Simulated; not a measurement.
# Zn2In2, PBE: a self-consistent calculation at fixed positions

Program: an electronic-structure code (development build), plane waves with its own PAW datasets. The cell is a known structure type with other elements put in, then strained and with its atoms displaced. It was generated, and needn't be a real material.

## Input

Lengths are in Å, energies in eV and positions fractional. Keys for the starting density, mixing and convergence are left out.

```yaml
crystal:
  lattice:
    - [4.424895, 0.005931, -0.00372]
    - [0.005931, 4.466262, 0.019616]
    - [-0.003567, 0.018811, 4.264937]
  atoms:
    - { symbol: Zn, position: [0.021971, 0.492461, 0.542298] }
    - { symbol: Zn, position: [0.492085, 0.002774, 0.470435] }
    - { symbol: In, position: [0.013494, 0.997786, 0.008801] }
    - { symbol: In, position: [0.510613, 0.514877, 0.004546] }
kpoints:
  mp_grid: { grid: [4, 4, 4], shift: [0.0, 0.0, 0.5] }
magnetization:
  spin_polarized: false
scf:
  occupations: { method: fermi_dirac }
  lower_state_search: "off"
hamiltonian:
  pseudopotentials: { kind: paw }
  xc: pbe
basis:
  ecutwfc: 420
```

## Result

- Free energy: -17833.2171 eV per cell, -4458.3043 eV per atom (its zero depends on the PAW datasets)
- Energy extrapolated to zero smearing: -17833.1865 eV per cell
- Valence electrons: 50
- k-points at the start of the run: 32
- Spin: not polarised

Electrons near each atom are the smooth valence density's integral over a sphere (radii in Å: Zn 1.40, In 1.40). The spheres may overlap, only waves up to 11 Å⁻¹ are summed, and the values aren't ionic charges.

| Atom | Electrons |
|---|---|
| Zn 1 | 11.07 |
| Zn 2 | 11.07 |
| In 3 | 11.48 |
| In 4 | 11.47 |

Long-wave Fourier components of the smooth valence density, as its integral over the cell times exp(-iG·r), in electrons:

| h k l | d, Å | Re | Im |
|---|---|---|---|
| 0 1 0 | 4.466 | 0.05 | 0.41 |
| 1 0 0 | 4.425 | -0.10 | -2.05 |
| 0 0 1 | 4.265 | 0.05 | -0.04 |
| 1 1 0 | 3.148 | -1.64 | -1.31 |
| 1 -1 0 | 3.139 | -1.44 | 0.45 |
| 0 1 1 | 3.098 | -0.03 | -2.69 |
| 1 0 -1 | 3.073 | -0.01 | -2.19 |
| 0 1 -1 | 3.071 | -0.24 | 5.40 |
| 1 0 1 | 3.068 | 0.41 | 5.02 |
| 1 1 1 | 2.539 | 27.1 | -3.01 |
| 1 -1 -1 | 2.537 | 27.9 | -0.21 |
| 1 1 -1 | 2.526 | 27.6 | -0.77 |
| 1 -1 1 | 2.519 | 26.7 | -2.39 |
| 0 2 0 | 2.233 | 24.7 | -0.45 |

This state isn't known to be the ground state.
